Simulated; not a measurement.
# KP3Zn4, r2SCAN: a self-consistent calculation at fixed positions

Program: an electronic-structure code (development build), plane waves with its own PAW datasets. The cell is a known structure type with other elements put in, at an estimated volume. It was generated, and needn't be a real material.

## Input

Lengths are in Å, energies in eV and positions fractional. Keys for the starting density, mixing and convergence are left out.

```yaml
crystal:
  lattice:
    - [3.972694, 0.0, 0.0]
    - [0.0, 3.972694, 0.0]
    - [0.0, 0.0, 10.047796]
  atoms:
    - { symbol: K, position: [0.0, 0.0, 0.5] }
    - { symbol: P, position: [0.5, 0.5, 0.27771] }
    - { symbol: P, position: [0.5, 0.5, 0.72229] }
    - { symbol: P, position: [0.0, 0.0, 0.0] }
    - { symbol: Zn, position: [0.0, 0.5, 0.15339] }
    - { symbol: Zn, position: [0.5, 0.0, 0.15339] }
    - { symbol: Zn, position: [0.0, 0.5, 0.84661] }
    - { symbol: Zn, position: [0.5, 0.0, 0.84661] }
kpoints:
  mp_grid: { grid: [5, 5, 2], shift: [0.5, 0.5, 0.0] }
magnetization:
  spin_polarized: false
scf:
  occupations: { method: fermi_dirac }
  lower_state_search: "off"
hamiltonian:
  pseudopotentials: { kind: paw }
  xc: r2scan
basis:
  ecutwfc: 500
```

## Result

- Free energy: -17125.7918 eV per cell, -2140.7240 eV per atom (its zero depends on the PAW datasets)
- Energy extrapolated to zero smearing: -17125.7917 eV per cell
- Valence electrons: 72
- k-points at the start of the run: 12
- Spin: not polarised

Electrons near each atom are the smooth valence density's integral over a sphere (radii in Å: K 1.40, P 1.39, Zn 1.40). The spheres may overlap, only waves up to 11 Å⁻¹ are summed, and the values aren't ionic charges.

| Atom | Electrons |
|---|---|
| K 1 | 7.74 |
| P 2 | 4.69 |
| P 3 | 4.69 |
| P 4 | 4.84 |
| Zn 5 | 11.48 |
| Zn 6 | 11.48 |
| Zn 7 | 11.48 |
| Zn 8 | 11.48 |

Long-wave Fourier components of the smooth valence density, as the integral over the cell of the density times exp(-iG·r), in electrons:

| h k l | d, Å | Re | Im |
|---|---|---|---|
| 0 0 1 | 10.048 | 20.9 | 0.00 |
| 0 0 2 | 5.024 | -10.7 | 0.00 |
| 0 1 0 | 3.973 | 3.12 | 0.00 |
| 1 0 0 | 3.973 | 3.12 | 0.00 |
| 0 1 1 | 3.694 | -2.33 | 0.00 |
| 0 1 -1 | 3.694 | -2.33 | 0.00 |
| 1 0 1 | 3.694 | -2.33 | 0.00 |
| 1 0 -1 | 3.694 | -2.33 | 0.00 |
| 0 0 3 | 3.349 | -35.5 | 0.00 |
| 0 1 2 | 3.116 | 10.9 | 0.00 |
| 0 1 -2 | 3.116 | 10.9 | 0.00 |
| 1 0 2 | 3.116 | 10.9 | 0.00 |
| 1 0 -2 | 3.116 | 10.9 | 0.00 |
| 1 1 0 | 2.809 | -23.0 | 0.00 |

This state isn't known to be the ground state.
